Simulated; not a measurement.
# O4In2Ag2, PBE: a self-consistent calculation at fixed positions

Program: an electronic-structure code (development build), plane waves with its own PAW datasets. The cell is strained, with displaced atoms. It was generated, and needn't be a real material.

## Input

Lengths are in Å, energies in eV and positions fractional. Keys for the starting density, mixing and convergence are left out.

```yaml
crystal:
  lattice:
    - [1.629869, 2.842353, 0.01802]
    - [-1.606269, 2.828727, 0.003036]
    - [0.056726, 0.046024, 12.451117]
  atoms:
    - { symbol: O, position: [0.322469, 0.362638, 0.087051] }
    - { symbol: O, position: [0.6494, 0.648264, 0.567615] }
    - { symbol: O, position: [0.295799, 0.347182, 0.409019] }
    - { symbol: O, position: [0.663841, 0.643774, 0.89893] }
    - { symbol: In, position: [0.957603, 0.01357, 0.965366] }
    - { symbol: In, position: [0.978152, 0.982949, 0.498656] }
    - { symbol: Ag, position: [0.348414, 0.312102, 0.228983] }
    - { symbol: Ag, position: [0.572147, 0.666605, 0.744037] }
kpoints:
  mp_grid: { grid: [6, 6, 2], shift: [0.5, 0.5, 0.0] }
magnetization:
  spin_polarized: false
scf:
  occupations: { method: fermi_dirac }
  lower_state_search: "off"
hamiltonian:
  pseudopotentials: { kind: paw }
  xc: pbe
basis:
  ecutwfc: 420
```

## Result

- Free energy: -28642.1143 eV per cell, -3580.2643 eV per atom (its zero depends on the PAW datasets)
- Energy extrapolated to zero smearing: -28642.0941 eV per cell
- Valence electrons: 88
- k-points at the start of the run: 36
- Spin: not polarised

Electrons near each atom are the smooth valence density's integral over a sphere (radii in Å: O 0.95, In 1.40, Ag 1.40). The spheres may overlap, only waves up to 11 Å⁻¹ are summed, and the values aren't ionic charges.

| Atom | Electrons |
|---|---|
| O 1 | 5.71 |
| O 2 | 5.75 |
| O 3 | 5.66 |
| O 4 | 5.83 |
| In 5 | 11.77 |
| In 6 | 11.91 |
| Ag 7 | 18.42 |
| Ag 8 | 18.19 |

Long-wave Fourier components of the smooth valence density, as the integral over the cell of the density times exp(-iG·r), in electrons:

| h k l | d, Å | Re | Im |
|---|---|---|---|
| 0 0 1 | 12.450 | 0.86 | 2.32 |
| 0 0 2 | 6.225 | -1.97 | 0.36 |
| 0 0 3 | 4.150 | -8.88 | 3.76 |
| 0 0 4 | 3.113 | 26.8 | 12.4 |
| 1 1 0 | 2.835 | 1.23 | 0.29 |
| 1 0 0 | 2.821 | -11.7 | -2.45 |
| 0 1 0 | 2.800 | -6.86 | -0.43 |
| 1 1 1 | 2.769 | 29.1 | 11.7 |
| 1 1 -1 | 2.760 | -29.4 | -7.07 |
| 1 0 1 | 2.758 | -23.7 | -3.79 |
| 1 0 -1 | 2.744 | 21.8 | 2.51 |
| 0 1 -1 | 2.735 | 27.0 | -3.46 |
| 0 1 1 | 2.730 | -28.2 | -3.21 |
| 1 1 2 | 2.587 | 16.4 | 7.02 |

This state isn't known to be the ground state.
